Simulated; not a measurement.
# Au6Cd10, a composed functional: a self-consistent calculation at fixed positions

Program: an electronic-structure code (development build), plane waves with its own PAW datasets. The cell is a slab in vacuum. It was generated, and needn't be a real material.

## Input

Lengths are in Å, energies in eV and positions fractional. Keys for the starting density, mixing and convergence are left out.

```yaml
crystal:
  lattice:
    - [5.329965, 0.0, 0.0]
    - [2.661441, 7.384641, 0.0]
    - [0.0, 0.0, 15.875706]
  atoms:
    - { symbol: Au, position: [0.559598, 0.509842, 0.109147] }
    - { symbol: Au, position: [0.7385, 0.180529, 0.472124] }
    - { symbol: Au, position: [0.06299, 0.517144, 0.277111] }
    - { symbol: Au, position: [0.401914, 0.84187, 0.442296] }
    - { symbol: Au, position: [0.088387, 0.971467, 0.223997] }
    - { symbol: Au, position: [0.500034, 0.992323, 0.183111] }
    - { symbol: Cd, position: [0.886416, 0.889544, 0.355056] }
    - { symbol: Cd, position: [0.964182, 0.714421, 0.111308] }
    - { symbol: Cd, position: [0.695831, 0.145425, 0.049177] }
    - { symbol: Cd, position: [0.72113, 0.277575, 0.248501] }
    - { symbol: Cd, position: [0.143194, 0.340124, 0.121089] }
    - { symbol: Cd, position: [0.347969, 0.84546, 0.047962] }
    - { symbol: Cd, position: [0.476428, 0.735609, 0.291653] }
    - { symbol: Cd, position: [0.23049, 0.158661, 0.351705] }
    - { symbol: Cd, position: [0.339074, 0.46678, 0.439996] }
    - { symbol: Cd, position: [0.837292, 0.536659, 0.445163] }
kpoints:
  mp_grid: { grid: [4, 3, 1], shift: [0.5, 0.0, 0.0] }
magnetization:
  spin_polarized: false
scf:
  occupations: { method: fermi_dirac }
  lower_state_search: "off"
hamiltonian:
  pseudopotentials: { kind: paw }
  xc: { exchange: rpw86, correlation: none }
basis:
  ecutwfc: 420
```

## Result

- Free energy: -160893.2897 eV per cell, -10055.8306 eV per atom (its zero depends on the PAW datasets)
- Energy extrapolated to zero smearing: -160893.1926 eV per cell
- Valence electrons: 314
- k-points at the start of the run: 6
- Spin: not polarised

Electrons near each atom are the smooth valence density's integral over a sphere (radii in Å: Au 1.40, Cd 1.40). The spheres may overlap, only waves up to 11 Å⁻¹ are summed, and the values aren't ionic charges.

| Atom | Electrons |
|---|---|
| Au 1 | 17.82 |
| Au 2 | 17.73 |
| Au 3 | 17.83 |
| Au 4 | 17.85 |
| Au 5 | 18.28 |
| Au 6 | 18.13 |
| Cd 7 | 18.85 |
| Cd 8 | 18.76 |
| Cd 9 | 18.66 |
| Cd 10 | 18.81 |
| Cd 11 | 18.75 |
| Cd 12 | 18.76 |
| Cd 13 | 18.99 |
| Cd 14 | 18.78 |
| Cd 15 | 18.87 |
| Cd 16 | 18.83 |

Long-wave Fourier components of the smooth valence density, as its integral over the cell times exp(-iG·r), in electrons:

| h k l | d, Å | Re | Im |
|---|---|---|---|
| 0 0 1 | 15.876 | -12.6 | -197 |
| 0 0 2 | 7.938 | 6.16 | -1.32 |
| 0 1 0 | 7.385 | 7.63 | 5.62 |
| 0 1 1 | 6.696 | 18.9 | -4.95 |
| 0 1 -1 | 6.696 | 6.78 | 11.0 |
| 0 1 2 | 5.407 | -18.1 | 0.21 |
| 0 1 -2 | 5.407 | -6.71 | -3.31 |
| 0 0 3 | 5.292 | -15.2 | -72.5 |
| 1 0 0 | 5.014 | -9.96 | -0.76 |
| 1 1 0 | 5.013 | 9.33 | -8.40 |
| 1 0 1 | 4.781 | -11.8 | -8.24 |
| 1 0 -1 | 4.781 | 3.66 | 0.87 |
| 1 1 1 | 4.780 | -5.70 | 8.19 |
| 1 1 -1 | 4.780 | 11.3 | 2.30 |

This state isn't known to be the ground state.
